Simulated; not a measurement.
# O6Rh2, PBE +U: a self-consistent calculation at fixed positions

Program: an electronic-structure code (development build), plane waves with its own PAW datasets. The cell is a known structure type with other elements put in, at an estimated volume. It was generated, and needn't be a real material.

## Input

Lengths are in Å, energies in eV and positions fractional. Keys for the starting density, mixing and convergence are left out.

```yaml
crystal:
  lattice:
    - [2.052913, -1.46866, -3.712901]
    - [0.0, 2.524158, -3.712901]
    - [2.856467, 1.46866, 3.712901]
  atoms:
    - { symbol: O, position: [0.917, 0.583, 0.75] }
    - { symbol: O, position: [0.25, 0.917, 0.75] }
    - { symbol: O, position: [0.583, 0.25, 0.75] }
    - { symbol: O, position: [0.083, 0.417, 0.25] }
    - { symbol: O, position: [0.75, 0.083, 0.25] }
    - { symbol: O, position: [0.417, 0.75, 0.25] }
    - { symbol: Rh, position: [0.0, 0.0, 0.0] }
    - { symbol: Rh, position: [0.5, 0.5, 0.5] }
kpoints:
  mp_grid: { grid: [5, 5, 4], shift: [0.0, 0.0, 0.0] }
magnetization:
  spin_polarized: true
scf:
  occupations: { method: fermi_dirac }
hamiltonian:
  pseudopotentials: { kind: paw }
  xc: pbe
  hubbard:
    projectors: all-electron-ortho-atomic
    sites: [{ species: Rh, l: d, u_eff: 3.5 }]
    double_counting: amf
basis:
  ecutwfc: 420
```

## Result

- Free energy: -16197.1139 eV per cell, -2024.6392 eV per atom (its zero depends on the PAW datasets)
- Energy extrapolated to zero smearing: -16197.0419 eV per cell
- Valence electrons: 70
- k-points at the start of the run: 33
- Spin: collinear, with every site's spin moment under 0.01 μB

Electrons near each atom are the smooth valence density's integral over a sphere (radii in Å: O 0.95, Rh 1.40). The spheres may overlap, only waves up to 11 Å⁻¹ are summed, and the values aren't ionic charges.

| Atom | Electrons |
|---|---|
| O 1 | 5.75 |
| O 2 | 5.75 |
| O 3 | 5.75 |
| O 4 | 5.75 |
| O 5 | 5.75 |
| O 6 | 5.75 |
| Rh 7 | 18.34 |
| Rh 8 | 18.34 |

Long-wave Fourier components of the smooth valence density, as its integral over the cell times exp(-iG·r), in electrons:

| h k l | d, Å | Re | Im |
|---|---|---|---|
| 1 1 0 | 3.302 | 22.2 | 0.00 |
| 0 1 -1 | 3.302 | 22.2 | 0.00 |
| 1 0 -1 | 3.302 | 22.2 | 0.00 |
| 1 0 1 | 2.437 | 17.2 | 0.00 |
| 1 1 -2 | 2.437 | 17.2 | 0.00 |
| 0 1 1 | 2.437 | 17.2 | 0.00 |
| 1 -1 0 | 2.245 | 5.24 | 0.00 |
| 2 1 -1 | 2.245 | 5.24 | 0.00 |
| 1 2 -1 | 2.245 | 5.24 | 0.00 |
| 0 0 2 | 2.085 | -4.94 | 0.00 |
| 1 -1 1 | 1.976 | 15.3 | 0.00 |
| 2 1 0 | 1.976 | -15.3 | 0.00 |
| 2 1 -2 | 1.976 | 15.3 | 0.00 |
| 1 -1 -1 | 1.976 | -15.3 | 0.00 |

This state isn't known to be the ground state.
